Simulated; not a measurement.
# Mn2Sb2S4Br2, PBE: a self-consistent calculation at fixed positions

Program: an electronic-structure code (development build), plane waves with its own PAW datasets. The cell is a crystal's, with a point defect. It was generated, and needn't be a real material.

## Input

Lengths are in Å, energies in eV and positions fractional. Keys for the starting density, mixing and convergence are left out.

```yaml
crystal:
  lattice:
    - [-0.027943, 3.937394, -0.008916]
    - [6.295449, -2.014662, -0.042295]
    - [0.236612, 0.020974, -9.741769]
  atoms:
    - { symbol: Mn, position: [0.991734, 0.996209, 0.499378] }
    - { symbol: Sb, position: [0.226818, 0.569331, 0.798904] }
    - { symbol: Sb, position: [0.728409, 0.424977, 0.211485] }
    - { symbol: S, position: [0.95435, 0.862744, 0.749232] }
    - { symbol: Br, position: [0.085664, 0.177958, 0.257422] }
    - { symbol: Br, position: [0.343002, 0.726933, 0.449571] }
    - { symbol: S, position: [0.624285, 0.29183, 0.581237] }
    - { symbol: S, position: [0.411672, 0.70993, 0.055213] }
    - { symbol: S, position: [0.641262, 0.309273, 0.942464] }
    - { symbol: Mn, position: [0.966988, 0.977552, 0.004398] }
kpoints:
  mp_grid: { grid: [5, 3, 2], shift: [0.0, 0.5, 0.5] }
magnetization:
  spin_polarized: false
scf:
  occupations: { method: fermi_dirac }
  lower_state_search: "off"
hamiltonian:
  pseudopotentials: { kind: paw }
  xc: pbe
basis:
  ecutwfc: 420
```

## Result

- Free energy: -29937.6323 eV per cell, -2993.7632 eV per atom (its zero depends on the PAW datasets)
- Energy extrapolated to zero smearing: -29937.3486 eV per cell
- Valence electrons: 98
- k-points at the start of the run: 15
- Spin: not polarised

Electrons near each atom are the smooth valence density's integral over a sphere (radii in Å: Mn 1.40, Sb 1.40, S 1.32, Br 1.40). The spheres may overlap, only waves up to 11 Å⁻¹ are summed, and the values aren't ionic charges.

| Atom | Electrons |
|---|---|
| Mn 1 | 13.99 |
| Sb 2 | 12.82 |
| Sb 3 | 12.96 |
| S 4 | 5.21 |
| Br 5 | 6.24 |
| Br 6 | 6.02 |
| S 7 | 4.99 |
| S 8 | 5.22 |
| S 9 | 5.15 |
| Mn 10 | 13.98 |

Long-wave Fourier components of the smooth valence density, as its integral over the cell times exp(-iG·r), in electrons:

| h k l | d, Å | Re | Im |
|---|---|---|---|
| 0 0 1 | 9.740 | 6.65 | -0.64 |
| 0 1 0 | 6.278 | 4.39 | 1.54 |
| 0 1 1 | 5.355 | -18.4 | 1.00 |
| 0 1 -1 | 5.202 | 4.31 | 1.33 |
| 0 0 2 | 4.870 | 9.38 | 0.36 |
| 0 1 2 | 3.909 | 27.4 | 3.53 |
| 0 1 -2 | 3.790 | 37.5 | 6.13 |
| 1 -1 0 | 3.772 | 12.8 | 0.00 |
| 1 0 0 | 3.741 | 19.7 | 2.21 |
| 1 -1 -1 | 3.524 | 7.97 | 3.84 |
| 1 -1 1 | 3.512 | -9.93 | -1.59 |
| 1 0 1 | 3.509 | 11.7 | 4.96 |
| 1 0 -1 | 3.476 | -13.4 | 0.79 |
| 0 0 3 | 3.247 | -12.3 | 0.85 |

This state isn't known to be the ground state.
